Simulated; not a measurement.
# CoF6Rb2Na, r2SCAN +U: a self-consistent calculation at fixed positions

Program: an electronic-structure code (development build), plane waves with its own PAW datasets. The cell is a known structure type with other elements put in, at an estimated volume. It was generated, and needn't be a real material.

## Input

Lengths are in Å, energies in eV and positions fractional. Keys for the starting density, mixing and convergence are left out.

```yaml
crystal:
  lattice:
    - [0.0, 4.274312, 4.274312]
    - [4.274312, 0.0, 4.274312]
    - [4.274312, 4.274312, 0.0]
  atoms:
    - { symbol: Co, position: [0.0, 0.0, 0.0] }
    - { symbol: F, position: [0.7716, 0.2284, 0.2284] }
    - { symbol: F, position: [0.2284, 0.7716, 0.2284] }
    - { symbol: F, position: [0.2284, 0.7716, 0.7716] }
    - { symbol: F, position: [0.7716, 0.2284, 0.7716] }
    - { symbol: F, position: [0.2284, 0.2284, 0.7716] }
    - { symbol: F, position: [0.7716, 0.7716, 0.2284] }
    - { symbol: Rb, position: [0.25, 0.25, 0.25] }
    - { symbol: Rb, position: [0.75, 0.75, 0.75] }
    - { symbol: Na, position: [0.5, 0.5, 0.5] }
kpoints:
  mp_grid: { grid: [4, 4, 4], shift: [0.0, 0.0, 0.0] }
magnetization:
  spin_polarized: true
scf:
  occupations: { method: fermi_dirac }
hamiltonian:
  pseudopotentials: { kind: paw }
  xc: r2scan
  hubbard:
    projectors: all-electron-ortho-atomic
    sites: [{ species: Co, l: d, u_eff: 6.65 }]
    double_counting: amf
basis:
  ecutwfc: 500
```

## Result

- Free energy: -18049.8176 eV per cell, -1804.9818 eV per atom (its zero depends on the PAW datasets)
- Energy extrapolated to zero smearing: -18049.8176 eV per cell
- Valence electrons: 86
- k-points at the start of the run: 36 (the crystal's symmetry wasn't imposed)
- Spin: collinear, with every site's spin moment under 0.01 μB

Electrons near each atom are the smooth valence density's integral over a sphere (radii in Å: Co 1.39, F 0.96, Rb 1.40, Na 1.40). The spheres may overlap, only waves up to 11 Å⁻¹ are summed, and the values aren't ionic charges.

| Atom | Electrons |
|---|---|
| Co 1 | 16.72 |
| F 2 | 6.73 |
| F 3 | 6.73 |
| F 4 | 6.73 |
| F 5 | 6.73 |
| F 6 | 6.73 |
| F 7 | 6.73 |
| Rb 8 | 7.47 |
| Rb 9 | 7.47 |
| Na 10 | 8.35 |

Eigenvalues of the Hubbard occupation matrices (spin up; spin down):

- Co 1 3d: 0.17 0.17 1.00 1.00 1.00; 0.17 0.17 1.00 1.00 1.00

Long-wave Fourier components of the smooth valence density, as the integral over the cell of the density times exp(-iG·r), in electrons:

| h k l | d, Å | Re | Im |
|---|---|---|---|
| 0 0 1 | 4.936 | 12.0 | 0.00 |
| 0 1 0 | 4.936 | 12.0 | 0.00 |
| 1 0 0 | 4.936 | 12.0 | 0.00 |
| 1 1 1 | 4.936 | 12.0 | 0.00 |
| 0 1 1 | 4.274 | 22.7 | 0.00 |
| 1 0 1 | 4.274 | 22.7 | 0.00 |
| 1 1 0 | 4.274 | 22.7 | 0.00 |
| 1 2 1 | 3.022 | 16.9 | 0.00 |
| 2 1 1 | 3.022 | 16.9 | 0.00 |
| 0 1 -1 | 3.022 | 17.0 | 0.00 |
| 1 0 -1 | 3.022 | 17.0 | 0.00 |
| 1 1 2 | 3.022 | 16.9 | 0.00 |
| 1 -1 0 | 3.022 | 17.0 | 0.00 |
| 0 1 2 | 2.578 | 3.69 | 0.00 |

This state isn't known to be the ground state.
